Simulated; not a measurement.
# Lu4As8Mg2, PBE: a self-consistent calculation at fixed positions

Program: an electronic-structure code (development build), plane waves with its own PAW datasets. The cell is a known structure type with other elements put in, then strained and with its atoms displaced. It was generated, and needn't be a real material.

## Input

Lengths are in Å, energies in eV and positions fractional. Keys for the starting density, mixing and convergence are left out.

```yaml
crystal:
  lattice:
    - [-0.024728, 5.442919, 5.472698]
    - [5.387348, -0.016845, 5.464816]
    - [5.36473, 5.412419, 0.005773]
  atoms:
    - { symbol: Lu, position: [0.60956, 0.634174, 0.622076] }
    - { symbol: Lu, position: [0.131802, 0.62663, 0.634186] }
    - { symbol: Lu, position: [0.582198, 0.693089, 0.118829] }
    - { symbol: Lu, position: [0.675989, 0.134751, 0.605815] }
    - { symbol: As, position: [0.311743, 0.457893, 0.359577] }
    - { symbol: As, position: [0.353872, 0.903324, 0.920191] }
    - { symbol: As, position: [0.397437, 0.34586, 0.880605] }
    - { symbol: As, position: [0.883201, 0.375916, 0.838005] }
    - { symbol: As, position: [0.879249, 0.37919, 0.393351] }
    - { symbol: As, position: [0.875649, 0.861329, 0.877334] }
    - { symbol: As, position: [0.338659, 0.914972, 0.390254] }
    - { symbol: As, position: [0.844363, 0.875348, 0.399129] }
    - { symbol: Mg, position: [0.991512, 0.980272, 0.009733] }
    - { symbol: Mg, position: [0.23539, 0.236893, 0.297894] }
kpoints:
  mp_grid: { grid: [3, 3, 3], shift: [0.5, 0.5, 0.5] }
magnetization:
  spin_polarized: false
scf:
  occupations: { method: fermi_dirac }
  lower_state_search: "off"
hamiltonian:
  pseudopotentials: { kind: paw }
  xc: pbe
basis:
  ecutwfc: 420
```

## Result

- Free energy: -101626.3468 eV per cell, -7259.0248 eV per atom (its zero depends on the PAW datasets)
- Energy extrapolated to zero smearing: -101626.1976 eV per cell
- Valence electrons: 240
- k-points at the start of the run: 14
- Spin: not polarised

Electrons near each atom are the smooth valence density's integral over a sphere (radii in Å: Lu 1.40, As 1.40, Mg 1.40). The spheres may overlap, only waves up to 11 Å⁻¹ are summed, and the values aren't ionic charges.

| Atom | Electrons |
|---|---|
| Lu 1 | 23.11 |
| Lu 2 | 23.21 |
| Lu 3 | 23.23 |
| Lu 4 | 23.21 |
| As 5 | 14.17 |
| As 6 | 14.25 |
| As 7 | 14.09 |
| As 8 | 14.01 |
| As 9 | 14.34 |
| As 10 | 14.42 |
| As 11 | 14.40 |
| As 12 | 14.23 |
| Mg 13 | 9.46 |
| Mg 14 | 9.93 |

Long-wave Fourier components of the smooth valence density, as its integral over the cell times exp(-iG·r), in electrons:

| h k l | d, Å | Re | Im |
|---|---|---|---|
| 1 0 0 | 6.294 | -16.2 | 16.7 |
| 0 1 0 | 6.282 | -13.1 | 30.3 |
| 1 1 1 | 6.256 | -29.5 | -11.2 |
| 0 0 1 | 6.247 | -28.0 | 23.0 |
| 1 1 0 | 5.466 | 1.83 | -1.60 |
| 1 0 1 | 5.436 | -21.8 | -0.20 |
| 0 1 1 | 5.388 | 15.4 | -0.44 |
| 2 1 1 | 3.859 | 13.3 | -3.39 |
| 0 1 -1 | 3.849 | 16.0 | 13.1 |
| 1 -1 0 | 3.844 | 8.04 | 19.0 |
| 1 0 -1 | 3.838 | 13.9 | -12.0 |
| 1 2 1 | 3.837 | 14.4 | -3.61 |
| 1 1 2 | 3.810 | 11.0 | -16.3 |
| 2 1 0 | 3.295 | 17.8 | 41.4 |

This state isn't known to be the ground state.
